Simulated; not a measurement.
# YbGe2Pt2, PBE: a self-consistent calculation at fixed positions

Program: an electronic-structure code (development build), plane waves with its own PAW datasets. The cell is a known structure type with other elements put in, at an estimated volume. It was generated, and needn't be a real material.

## Input

Lengths are in Å, energies in eV and positions fractional. Keys for the starting density, mixing and convergence are left out.

```yaml
crystal:
  lattice:
    - [0.0, 4.374967, 0.0]
    - [4.374967, 0.0, 0.0]
    - [2.187484, 2.187484, -5.106562]
  atoms:
    - { symbol: Yb, position: [0.0, 0.0, 0.0] }
    - { symbol: Ge, position: [0.375, 0.375, 0.25] }
    - { symbol: Ge, position: [0.625, 0.625, 0.75] }
    - { symbol: Pt, position: [0.75, 0.25, 0.5] }
    - { symbol: Pt, position: [0.25, 0.75, 0.5] }
kpoints:
  mp_grid: { grid: [5, 5, 4], shift: [0.0, 0.0, 0.5] }
magnetization:
  spin_polarized: false
scf:
  occupations: { method: fermi_dirac }
  lower_state_search: "off"
hamiltonian:
  pseudopotentials: { kind: paw }
  xc: pbe
basis:
  ecutwfc: 420
```

## Result

- Free energy: -47434.7166 eV per cell, -9486.9433 eV per atom (its zero depends on the PAW datasets)
- Energy extrapolated to zero smearing: -47434.6345 eV per cell
- Valence electrons: 88
- k-points at the start of the run: 30
- Spin: not polarised

Electrons near each atom are the smooth valence density's integral over a sphere (radii in Å: Yb 1.40, Ge 1.40, Pt 1.40). The spheres may overlap, only waves up to 11 Å⁻¹ are summed, and the values aren't ionic charges.

| Atom | Electrons |
|---|---|
| Yb 1 | 21.92 |
| Ge 2 | 13.22 |
| Ge 3 | 13.22 |
| Pt 4 | 17.06 |
| Pt 5 | 17.06 |

Long-wave Fourier components of the smooth valence density, as the integral over the cell of the density times exp(-iG·r), in electrons:

| h k l | d, Å | Re | Im |
|---|---|---|---|
| 0 0 1 | 5.107 | -9.45 | 0.00 |
| 0 1 0 | 4.021 | 3.21 | 0.00 |
| 1 0 0 | 4.021 | 3.21 | 0.00 |
| 0 1 1 | 4.021 | 3.21 | 0.00 |
| 1 0 1 | 4.021 | 3.21 | 0.00 |
| 1 1 1 | 3.094 | 14.0 | 0.00 |
| 1 -1 0 | 3.094 | 14.0 | 0.00 |
| 0 1 2 | 2.687 | 28.0 | 0.00 |
| 0 1 -1 | 2.687 | 28.0 | 0.00 |
| 1 0 2 | 2.687 | 28.0 | 0.00 |
| 1 0 -1 | 2.687 | 28.0 | 0.00 |
| 1 1 0 | 2.646 | 34.2 | 0.00 |
| 1 1 2 | 2.646 | 34.2 | 0.00 |
| 1 -1 1 | 2.646 | 34.2 | 0.00 |

This state isn't known to be the ground state.
